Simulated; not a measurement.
# HoP, PBE: a self-consistent calculation at fixed positions

Program: an electronic-structure code (development build), plane waves with its own PAW datasets. The cell matches entry 1537718 of the Crystallography Open Database, at 0.991 times its volume per atom.

## Input

Lengths are in Å, energies in eV and positions fractional. Keys for the starting density, mixing and convergence are left out.

```yaml
crystal:
  lattice:
    - [0.0, 2.801751, 2.801751]
    - [2.801751, 0.0, 2.801751]
    - [2.801751, 2.801751, 0.0]
  atoms:
    - { symbol: Ho, position: [0.0, 0.0, 0.0] }
    - { symbol: P, position: [0.5, 0.5, 0.5] }
kpoints:
  mp_grid: { grid: [6, 6, 6], shift: [0.0, 0.0, 0.0] }
magnetization:
  spin_polarized: false
scf:
  occupations: { method: fermi_dirac }
  lower_state_search: "off"
hamiltonian:
  pseudopotentials: { kind: paw }
  xc: pbe
basis:
  ecutwfc: 420
```

## Result

- Free energy: -12075.3880 eV per cell, -6037.6940 eV per atom (its zero depends on the PAW datasets)
- Energy extrapolated to zero smearing: -12075.0620 eV per cell
- Valence electrons: 26
- k-points at the start of the run: 16
- Spin: not polarised

Electrons near each atom are the smooth valence density's integral over a sphere (radii in Å: Ho 1.40, P 1.39). The spheres may overlap, only waves up to 11 Å⁻¹ are summed, and the values aren't ionic charges.

| Atom | Electrons |
|---|---|
| Ho 1 | 18.96 |
| P 2 | 4.60 |

Long-wave Fourier components of the smooth valence density, as its integral over the cell times exp(-iG·r), in electrons:

| h k l | d, Å | Re | Im |
|---|---|---|---|
| 0 0 1 | 3.235 | 12.1 | 0.00 |
| 0 1 0 | 3.235 | 12.1 | 0.00 |
| 1 0 0 | 3.235 | 12.1 | 0.00 |
| 1 1 1 | 3.235 | 12.1 | 0.00 |
| 0 1 1 | 2.802 | 14.4 | 0.00 |
| 1 0 1 | 2.802 | 14.4 | 0.00 |
| 1 1 0 | 2.802 | 14.4 | 0.00 |
| 0 1 -1 | 1.981 | 9.53 | 0.00 |
| 1 0 -1 | 1.981 | 9.53 | 0.00 |
| 1 1 2 | 1.981 | 9.53 | 0.00 |
| 1 2 1 | 1.981 | 9.53 | 0.00 |
| 1 -1 0 | 1.981 | 9.53 | 0.00 |
| 2 1 1 | 1.981 | 9.53 | 0.00 |
| 0 1 2 | 1.690 | 7.52 | 0.00 |

This state isn't known to be the ground state.
